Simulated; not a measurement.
# Eu6P8, a composed functional: a self-consistent calculation at fixed positions

Program: an electronic-structure code (development build), plane waves with its own PAW datasets. The cell is strained, with displaced atoms. It was generated, and needn't be a real material.

## Input

Lengths are in Å, energies in eV and positions fractional. Keys for the starting density, mixing and convergence are left out.

```yaml
crystal:
  lattice:
    - [-7.212758, 0.141589, 2.901211]
    - [0.013334, -0.007587, 5.83507]
    - [-0.170121, 8.769917, 2.906239]
  atoms:
    - { symbol: Eu, position: [0.542644, 0.134299, 0.16573] }
    - { symbol: Eu, position: [0.475964, 0.810561, 0.830105] }
    - { symbol: Eu, position: [0.979097, 0.884786, 0.641334] }
    - { symbol: Eu, position: [0.01665, 0.562243, 0.335426] }
    - { symbol: P, position: [0.811876, 0.838071, 0.035246] }
    - { symbol: P, position: [0.15585, 0.680518, 0.005292] }
    - { symbol: P, position: [0.683744, 0.895655, 0.532103] }
    - { symbol: P, position: [0.371469, 0.085566, 0.486941] }
    - { symbol: P, position: [0.32177, 0.436355, 0.820612] }
    - { symbol: P, position: [0.711471, 0.567434, 0.151209] }
    - { symbol: P, position: [0.14749, 0.07118, 0.340696] }
    - { symbol: P, position: [0.837818, 0.536079, 0.658342] }
    - { symbol: Eu, position: [0.993625, 0.265671, 0.009119] }
    - { symbol: Eu, position: [0.508796, 0.494003, 0.516544] }
kpoints:
  mp_grid: { grid: [3, 4, 2], shift: [0.0, 0.0, 0.5] }
magnetization:
  spin_polarized: false
scf:
  occupations: { method: fermi_dirac, width: 0.0541 }
  lower_state_search: "off"
hamiltonian:
  pseudopotentials: { kind: paw }
  xc: { exchange: rpw86, correlation: lda }
basis:
  ecutwfc: 420
```

## Result

- Free energy: -59658.4650 eV per cell, -4261.3189 eV per atom (its zero depends on the PAW datasets)
- Energy extrapolated to zero smearing: -59658.2384 eV per cell
- Valence electrons: 142
- k-points at the start of the run: 12
- Spin: not polarised

Electrons near each atom are the smooth valence density's integral over a sphere (radii in Å: Eu 1.40, P 1.39). The spheres may overlap, only waves up to 11 Å⁻¹ are summed, and the values aren't ionic charges.

| Atom | Electrons |
|---|---|
| Eu 1 | 14.80 |
| Eu 2 | 14.75 |
| Eu 3 | 14.86 |
| Eu 4 | 14.80 |
| P 5 | 5.04 |
| P 6 | 4.52 |
| P 7 | 5.04 |
| P 8 | 4.65 |
| P 9 | 4.50 |
| P 10 | 4.98 |
| P 11 | 4.58 |
| P 12 | 4.89 |
| Eu 13 | 14.77 |
| Eu 14 | 14.74 |

Long-wave Fourier components of the smooth valence density, as its integral over the cell times exp(-iG·r), in electrons:

| h k l | d, Å | Re | Im |
|---|---|---|---|
| 0 0 1 | 8.768 | -2.71 | -0.58 |
| 1 0 0 | 7.215 | 1.81 | 5.23 |
| 1 0 1 | 5.685 | 5.46 | -5.13 |
| 1 0 -1 | 5.464 | -0.42 | 5.86 |
| 0 1 0 | 5.202 | -3.83 | 8.62 |
| 1 1 1 | 5.181 | 0.92 | 3.92 |
| 0 1 1 | 5.151 | -12.1 | -5.93 |
| 1 1 0 | 5.143 | -8.65 | 2.55 |
| 0 0 2 | 4.384 | 9.65 | -8.58 |
| 0 1 -1 | 4.008 | 29.4 | -19.7 |
| 1 1 2 | 3.993 | 33.1 | -21.9 |
| 1 1 -1 | 3.942 | -21.2 | -30.7 |
| 0 1 2 | 3.940 | -16.8 | -26.3 |
| 1 0 2 | 3.816 | 21.0 | 1.37 |

A later search on this cell and these settings reached a state 8.5 meV per atom lower, so the state above isn't the ground state.
